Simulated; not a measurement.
# Zr8O15C, PBE: a self-consistent calculation at fixed positions

Program: an electronic-structure code (development build), plane waves with its own PAW datasets. The cell is a crystal's, with a point defect. It was generated, and needn't be a real material.

## Input

Lengths are in Å, energies in eV and positions fractional. Keys for the starting density, mixing and convergence are left out.

```yaml
crystal:
  lattice:
    - [0.0, 5.15744344, 5.15744344]
    - [5.15744344, 0.0, 5.15744344]
    - [5.15744344, 5.15744344, 0.0]
  atoms:
    - { symbol: Zr, position: [0.0, 0.0, 0.0] }
    - { symbol: Zr, position: [0.0, 0.0, 0.5] }
    - { symbol: Zr, position: [0.0, 0.5, 0.0] }
    - { symbol: Zr, position: [0.0, 0.5, 0.5] }
    - { symbol: Zr, position: [0.5, 0.0, 0.0] }
    - { symbol: Zr, position: [0.5, 0.0, 0.5] }
    - { symbol: Zr, position: [0.5, 0.5, 0.0] }
    - { symbol: Zr, position: [0.5, 0.5, 0.5] }
    - { symbol: O, position: [0.125, 0.125, 0.125] }
    - { symbol: O, position: [0.125, 0.125, 0.625] }
    - { symbol: O, position: [0.125, 0.625, 0.125] }
    - { symbol: O, position: [0.125, 0.625, 0.625] }
    - { symbol: O, position: [0.625, 0.125, 0.125] }
    - { symbol: O, position: [0.625, 0.125, 0.625] }
    - { symbol: O, position: [0.625, 0.625, 0.125] }
    - { symbol: O, position: [0.625, 0.625, 0.625] }
    - { symbol: O, position: [0.375, 0.375, 0.375] }
    - { symbol: O, position: [0.375, 0.375, 0.875] }
    - { symbol: O, position: [0.375, 0.875, 0.375] }
    - { symbol: O, position: [0.375, 0.875, 0.875] }
    - { symbol: O, position: [0.875, 0.375, 0.375] }
    - { symbol: O, position: [0.875, 0.375, 0.875] }
    - { symbol: O, position: [0.875, 0.875, 0.375] }
    - { symbol: C, position: [0.875, 0.875, 0.875] }
kpoints:
  mp_grid: { grid: [3, 3, 3], shift: [0.0, 0.0, 0.0] }
magnetization:
  spin_polarized: true
  initial_magnetization: 2.0
scf:
  occupations: { method: fermi_dirac, width: 0.0252 }
hamiltonian:
  pseudopotentials: { kind: paw }
  xc: pbe
basis:
  ecutwfc: 420
```

## Result

- Free energy: -42267.1274 eV per cell, -1761.1303 eV per atom (its zero depends on the PAW datasets)
- Energy extrapolated to zero smearing: -42267.1196 eV per cell
- Valence electrons: 190
- k-points at the start of the run: 4
- Spin: collinear
- Total spin moment of the cell: about 2.1 μB

Electrons near each atom are the smooth valence density's integral over a sphere (radii in Å: Zr 1.40, O 0.95, C 1.06). The spheres may overlap, only waves up to 11 Å⁻¹ are summed, and the values aren't ionic charges. The spin moments are the program's own, from other spheres that don't overlap.

| Atom | Electrons | Spin moment, μB |
|---|---|---|
| Zr 1 | 10.13 | 0.02 |
| Zr 2 | 10.13 | 0.02 |
| Zr 3 | 10.13 | 0.02 |
| Zr 4 | 10.05 | 0.00 |
| Zr 5 | 10.13 | 0.02 |
| Zr 6 | 10.05 | 0.00 |
| Zr 7 | 10.05 | 0.00 |
| Zr 8 | 10.05 | 0.00 |
| O 9 | 5.74 | 0.13 |
| O 10 | 5.75 | 0.07 |
| O 11 | 5.75 | 0.07 |
| O 12 | 5.75 | 0.07 |
| O 13 | 5.75 | 0.07 |
| O 14 | 5.75 | 0.07 |
| O 15 | 5.75 | 0.07 |
| O 16 | 5.76 | 0.01 |
| O 17 | 5.76 | 0.04 |
| O 18 | 5.76 | 0.01 |
| O 19 | 5.76 | 0.01 |
| O 20 | 5.76 | 0.01 |
| O 21 | 5.76 | 0.01 |
| O 22 | 5.76 | 0.01 |
| O 23 | 5.76 | 0.01 |
| C 24 | 3.79 | 0.89 |

Long-wave Fourier components of the smooth valence density, as its integral over the cell times exp(-iG·r), in electrons:

| h k l | d, Å | Re | Im |
|---|---|---|---|
| 0 1 0 | 5.955 | -1.41 | -1.43 |
| 1 0 0 | 5.955 | -1.41 | -1.43 |
| 1 1 1 | 5.955 | 1.41 | -1.43 |
| 0 0 1 | 5.955 | -1.41 | -1.43 |
| 0 1 1 | 5.157 | 0.00 | -2.08 |
| 1 0 1 | 5.157 | 0.00 | -2.08 |
| 1 1 0 | 5.157 | 0.00 | -2.08 |
| 1 2 1 | 3.647 | 2.09 | 0.00 |
| 2 1 1 | 3.647 | 2.09 | 0.00 |
| 0 1 -1 | 3.647 | -2.09 | 0.00 |
| 1 0 -1 | 3.647 | -2.09 | 0.00 |
| 1 1 2 | 3.647 | 2.09 | 0.00 |
| 1 -1 0 | 3.647 | -2.09 | 0.00 |
| 0 1 2 | 3.110 | 1.51 | -1.47 |

This state isn't known to be the ground state.
